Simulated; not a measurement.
# Li4Al4O8, r2SCAN: a self-consistent calculation at fixed positions

Program: an electronic-structure code (development build), plane waves with its own PAW datasets. The cell matches entry 4002660 of the Crystallography Open Database, at 0.979 times its volume per atom.

## Input

Lengths are in Å, energies in eV and positions fractional. Keys for the starting density, mixing and convergence are left out.

```yaml
crystal:
  lattice:
    - [5.18891205, 0.0, 0.0]
    - [0.0, 5.18891205, 0.0]
    - [0.0, 0.0, 6.35932691]
  atoms:
    - { symbol: Li, position: [0.7959, 0.7959, 0.0] }
    - { symbol: Li, position: [0.7041, 0.2959, 0.25] }
    - { symbol: Li, position: [0.2041, 0.2041, 0.5] }
    - { symbol: Li, position: [0.2959, 0.7041, 0.75] }
    - { symbol: Al, position: [0.1839, 0.1839, 0.0] }
    - { symbol: Al, position: [0.3161, 0.6839, 0.25] }
    - { symbol: Al, position: [0.8161, 0.8161, 0.5] }
    - { symbol: Al, position: [0.6839, 0.3161, 0.75] }
    - { symbol: O, position: [0.3421, 0.2847, 0.7767] }
    - { symbol: O, position: [0.2153, 0.8421, 0.0267] }
    - { symbol: O, position: [0.6579, 0.7153, 0.2767] }
    - { symbol: O, position: [0.7847, 0.1579, 0.5267] }
    - { symbol: O, position: [0.8421, 0.2153, 0.9733] }
    - { symbol: O, position: [0.7153, 0.6579, 0.7233] }
    - { symbol: O, position: [0.1579, 0.7847, 0.4733] }
    - { symbol: O, position: [0.2847, 0.3421, 0.2233] }
kpoints:
  mp_grid: { grid: [4, 4, 3], shift: [0.5, 0.5, 0.5] }
magnetization:
  spin_polarized: false
scf:
  occupations: { method: fermi_dirac, width: 0.0308 }
  lower_state_search: "off"
hamiltonian:
  pseudopotentials: { kind: paw }
  xc: r2scan
basis:
  ecutwfc: 500
```

## Result

- Free energy: -7557.0178 eV per cell, -472.3136 eV per atom (its zero depends on the PAW datasets)
- Energy extrapolated to zero smearing: -7557.0178 eV per cell
- Valence electrons: 72
- k-points at the start of the run: 6
- Spin: not polarised

Electrons near each atom are the smooth valence density's integral over a sphere (radii in Å: Li 1.40, Al 1.40, O 0.95). The spheres may overlap, only waves up to 11 Å⁻¹ are summed, and the values aren't ionic charges.

| Atom | Electrons |
|---|---|
| Li 1 | 3.30 |
| Li 2 | 3.30 |
| Li 3 | 3.30 |
| Li 4 | 3.30 |
| Al 5 | 4.55 |
| Al 6 | 4.55 |
| Al 7 | 4.55 |
| Al 8 | 4.55 |
| O 9 | 5.89 |
| O 10 | 5.89 |
| O 11 | 5.89 |
| O 12 | 5.89 |
| O 13 | 5.89 |
| O 14 | 5.89 |
| O 15 | 5.89 |
| O 16 | 5.89 |

Long-wave Fourier components of the smooth valence density, as its integral over the cell times exp(-iG·r), in electrons:

| h k l | d, Å | Re | Im |
|---|---|---|---|
| 0 1 1 | 4.020 | 2.42 | -2.42 |
| 0 1 -1 | 4.020 | -2.42 | -2.42 |
| 1 0 1 | 4.020 | -2.42 | -2.42 |
| 1 0 -1 | 4.020 | 2.42 | -2.42 |
| 1 1 0 | 3.669 | 6.08 | 0.00 |
| 1 -1 0 | 3.669 | 6.08 | 0.00 |
| 1 1 1 | 3.178 | 0.00 | -3.07 |
| 1 1 -1 | 3.178 | 0.00 | -3.07 |
| 1 -1 1 | 3.178 | 3.07 | 0.00 |
| 1 -1 -1 | 3.178 | -3.07 | 0.00 |
| 0 1 2 | 2.711 | 14.9 | 0.00 |
| 0 1 -2 | 2.711 | 14.9 | 0.00 |
| 1 0 2 | 2.711 | 14.9 | 0.00 |
| 1 0 -2 | 2.711 | 14.9 | 0.00 |

This state isn't known to be the ground state.
